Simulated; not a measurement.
# Li4Y4O8, a composed functional: a self-consistent calculation at fixed positions

Program: an electronic-structure code (development build), plane waves with its own PAW datasets. The cell is strained, with displaced atoms. It was generated, and needn't be a real material.

## Input

Lengths are in Å, energies in eV and positions fractional. Keys for the starting density, mixing and convergence are left out.

```yaml
crystal:
  lattice:
    - [6.040985, 0.153168, -0.0371]
    - [0.154795, 6.276364, -0.124688]
    - [-2.986054, -0.184581, 5.503092]
  atoms:
    - { symbol: Li, position: [0.243214, 0.630878, 0.993016] }
    - { symbol: Li, position: [0.736056, 0.120463, 0.493375] }
    - { symbol: Li, position: [0.769359, 0.375542, 0.006478] }
    - { symbol: Li, position: [0.243332, 0.869041, 0.491539] }
    - { symbol: "Y", position: [0.242701, 0.132463, 0.009378] }
    - { symbol: "Y", position: [0.755193, 0.629529, 0.514047] }
    - { symbol: "Y", position: [0.736858, 0.862584, 0.976195] }
    - { symbol: "Y", position: [0.259223, 0.366221, 0.508961] }
    - { symbol: O, position: [0.015679, 0.1589, 0.222645] }
    - { symbol: O, position: [0.996229, 0.674953, 0.277293] }
    - { symbol: O, position: [0.031396, 0.861534, 0.822802] }
    - { symbol: O, position: [0.005446, 0.355544, 0.69681] }
    - { symbol: O, position: [0.441477, 0.100687, 0.750235] }
    - { symbol: O, position: [0.545084, 0.604504, 0.751651] }
    - { symbol: O, position: [0.550226, 0.902446, 0.258249] }
    - { symbol: O, position: [0.458023, 0.400212, 0.252682] }
kpoints:
  mp_grid: { grid: [4, 3, 4], shift: [0.0, 0.0, 0.5] }
magnetization:
  spin_polarized: false
scf:
  occupations: { method: fermi_dirac, width: 0.0218 }
  lower_state_search: "off"
hamiltonian:
  pseudopotentials: { kind: paw }
  xc: { exchange: r2scan, correlation: pbesol }
basis:
  ecutwfc: 500
```

## Result

- Free energy: -20876.4929 eV per cell, -1304.7808 eV per atom (its zero depends on the PAW datasets)
- Energy extrapolated to zero smearing: -20876.4929 eV per cell
- Valence electrons: 104
- k-points at the start of the run: 24
- Spin: not polarised

Electrons near each atom are the smooth valence density's integral over a sphere (radii in Å: Li 1.40, Y 1.40, O 0.95). The spheres may overlap, only waves up to 11 Å⁻¹ are summed, and the values aren't ionic charges.

| Atom | Electrons |
|---|---|
| Li 1 | 3.09 |
| Li 2 | 3.04 |
| Li 3 | 2.90 |
| Li 4 | 3.14 |
| Y 5 | 9.12 |
| Y 6 | 8.97 |
| Y 7 | 9.13 |
| Y 8 | 9.09 |
| O 9 | 5.76 |
| O 10 | 5.72 |
| O 11 | 5.78 |
| O 12 | 5.75 |
| O 13 | 5.75 |
| O 14 | 5.79 |
| O 15 | 5.73 |
| O 16 | 5.74 |

Long-wave Fourier components of the smooth valence density, as the integral over the cell of the density times exp(-iG·r), in electrons:

| h k l | d, Å | Re | Im |
|---|---|---|---|
| 0 1 0 | 6.267 | 0.64 | 0.41 |
| 0 0 1 | 5.481 | 0.29 | 0.85 |
| 1 0 0 | 5.291 | 0.80 | -2.01 |
| 1 0 -1 | 5.284 | 1.57 | 0.13 |
| 0 1 -1 | 4.209 | 17.3 | 2.64 |
| 1 1 -1 | 4.171 | -2.02 | 0.60 |
| 1 1 0 | 4.093 | -18.1 | -1.51 |
| 0 1 1 | 4.048 | 14.9 | 0.88 |
| 1 -1 0 | 3.994 | 18.3 | -1.32 |
| 1 -1 -1 | 3.920 | -0.60 | -0.87 |
| 0 2 0 | 3.133 | -3.45 | 0.96 |
| 1 0 1 | 3.128 | 1.17 | -1.23 |
| 1 0 -2 | 3.124 | 3.82 | 1.07 |
| 2 0 -1 | 3.018 | 0.01 | -0.07 |

This state isn't known to be the ground state.
